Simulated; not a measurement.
# Cs2Se2Sr2, r2SCAN: a self-consistent calculation at fixed positions

Program: an electronic-structure code (development build), plane waves with its own PAW datasets. The cell is a known structure type with other elements put in, then strained and with its atoms displaced. It was generated, and needn't be a real material.

## Input

Lengths are in Å, energies in eV and positions fractional. Keys for the starting density, mixing and convergence are left out.

```yaml
crystal:
  lattice:
    - [5.194791, 0.063084, -0.012773]
    - [0.063084, 5.160464, 0.05686]
    - [-0.0207, 0.092149, 8.434574]
  atoms:
    - { symbol: Cs, position: [0.240632, 0.248249, 0.650426] }
    - { symbol: Cs, position: [0.778354, 0.750549, 0.359814] }
    - { symbol: Se, position: [0.230208, 0.227719, 0.201622] }
    - { symbol: Se, position: [0.79396, 0.791836, 0.784689] }
    - { symbol: Sr, position: [0.75395, 0.2508, 0.021155] }
    - { symbol: Sr, position: [0.253214, 0.764158, 0.992372] }
kpoints:
  mp_grid: { grid: [4, 4, 2], shift: [0.5, 0.5, 0.5] }
magnetization:
  spin_polarized: false
scf:
  occupations: { method: methfessel_paxton, width: 0.0542 }
  lower_state_search: "off"
hamiltonian:
  pseudopotentials: { kind: paw }
  xc: r2scan
basis:
  ecutwfc: 500
```

## Result

- Free energy: -29444.3287 eV per cell, -4907.3881 eV per atom (its zero depends on the PAW datasets)
- Energy extrapolated to zero smearing: -29444.3292 eV per cell
- Valence electrons: 70
- k-points at the start of the run: 16
- Spin: not polarised

Electrons near each atom are the smooth valence density's integral over a sphere (radii in Å: Cs 1.40, Se 1.40, Sr 1.40). The spheres may overlap, only waves up to 11 Å⁻¹ are summed, and the values aren't ionic charges.

| Atom | Electrons |
|---|---|
| Cs 1 | 6.69 |
| Cs 2 | 6.70 |
| Se 3 | 15.09 |
| Se 4 | 15.04 |
| Sr 5 | 8.11 |
| Sr 6 | 8.11 |

Long-wave Fourier components of the smooth valence density, as its integral over the cell times exp(-iG·r), in electrons:

| h k l | d, Å | Re | Im |
|---|---|---|---|
| 0 0 1 | 8.433 | 16.1 | -0.10 |
| 1 0 0 | 5.194 | 7.04 | -0.41 |
| 0 1 0 | 5.158 | 6.32 | -0.29 |
| 0 1 1 | 4.444 | -16.4 | 0.33 |
| 1 0 -1 | 4.433 | 16.5 | -2.92 |
| 1 0 1 | 4.412 | -15.4 | 0.08 |
| 0 1 -1 | 4.358 | 20.0 | -3.02 |
| 0 0 2 | 4.216 | -12.7 | -2.96 |
| 1 1 0 | 3.705 | -19.6 | 2.81 |
| 1 -1 0 | 3.616 | 21.5 | -1.15 |
| 1 1 1 | 3.408 | 1.16 | -0.24 |
| 1 1 -1 | 3.377 | 17.4 | -1.02 |
| 1 -1 -1 | 3.347 | -8.03 | -0.89 |
| 1 -1 1 | 3.300 | -9.03 | 0.79 |

This state isn't known to be the ground state.
